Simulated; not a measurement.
# C4Dy3Cs3, PBEsol: a self-consistent calculation at fixed positions

Program: an electronic-structure code (development build), plane waves with its own PAW datasets. The system is an isolated atom, molecule or cluster in a periodic box.

## Input

Lengths are in Å, energies in eV and positions fractional. Keys for the starting density, mixing and convergence are left out.

```yaml
crystal:
  lattice:
    - [12.272164, 0.0, 0.0]
    - [0.0, 12.272164, 0.0]
    - [0.0, 0.0, 12.272164]
  atoms:
    - { symbol: C, position: [0.5, 0.5, 0.5] }
    - { symbol: Dy, position: [0.359526967, 0.581102186, 0.588228951] }
    - { symbol: Cs, position: [0.359526967, 0.418897814, 0.327196552] }
    - { symbol: C, position: [0.359526967, 0.418897814, 0.676457902] }
    - { symbol: Dy, position: [0.5, 0.337795627, 0.588228951] }
    - { symbol: Cs, position: [0.5, 0.662204373, 0.327196552] }
    - { symbol: C, position: [0.5, 0.662204373, 0.676457902] }
    - { symbol: Dy, position: [0.640473033, 0.581102186, 0.588228951] }
    - { symbol: Cs, position: [0.640473033, 0.418897814, 0.327196552] }
    - { symbol: C, position: [0.640473033, 0.418897814, 0.676457902] }
kpoints:
  mp_grid: { grid: [1, 1, 1], shift: [0.0, 0.0, 0.0] }
magnetization:
  spin_polarized: false
scf:
  occupations: { method: fermi_dirac }
  lower_state_search: "off"
hamiltonian:
  pseudopotentials: { kind: paw }
  xc: pbesol
total_charge: -1
basis:
  ecutwfc: 420
```

## Result

- Free energy: -49207.3259 eV per cell, -4920.7326 eV per atom (its zero depends on the PAW datasets)
- Energy extrapolated to zero smearing: -49206.3123 eV per cell
- Valence electrons: 104
- k-points at the start of the run: 1
- Spin: not polarised

Electrons near each atom are the smooth valence density's integral over a sphere (radii in Å: C 1.06, Dy 1.40, Cs 1.40). The spheres may overlap, only waves up to 11 Å⁻¹ are summed, and the values aren't ionic charges.

| Atom | Electrons |
|---|---|
| C 1 | 3.68 |
| Dy 2 | 18.20 |
| Cs 3 | 6.71 |
| C 4 | 3.35 |
| Dy 5 | 18.20 |
| Cs 6 | 6.71 |
| C 7 | 3.35 |
| Dy 8 | 18.20 |
| Cs 9 | 6.71 |
| C 10 | 3.35 |

Long-wave Fourier components of the smooth valence density, as its integral over the cell times exp(-iG·r), in electrons:

| h k l | d, Å | Re | Im |
|---|---|---|---|
| 0 0 1 | 12.272 | -70.2 | 19.7 |
| 0 1 0 | 12.272 | -76.0 | 0.85 |
| 1 0 0 | 12.272 | -76.0 | 0.00 |
| 0 1 1 | 8.678 | 50.5 | -16.4 |
| 0 1 -1 | 8.678 | 53.4 | 13.8 |
| 1 0 1 | 8.678 | 52.0 | -15.1 |
| 1 0 -1 | 8.678 | 52.0 | 15.1 |
| 1 1 0 | 8.678 | 53.4 | 1.57 |
| 1 -1 0 | 8.678 | 53.4 | -1.57 |
| 1 1 1 | 7.085 | -39.7 | 8.56 |
| 1 1 -1 | 7.085 | -34.5 | -13.2 |
| 1 -1 1 | 7.085 | -34.5 | 13.2 |
| 1 -1 -1 | 7.085 | -39.7 | -8.56 |
| 0 0 2 | 6.136 | 9.07 | -39.0 |

This state isn't known to be the ground state.
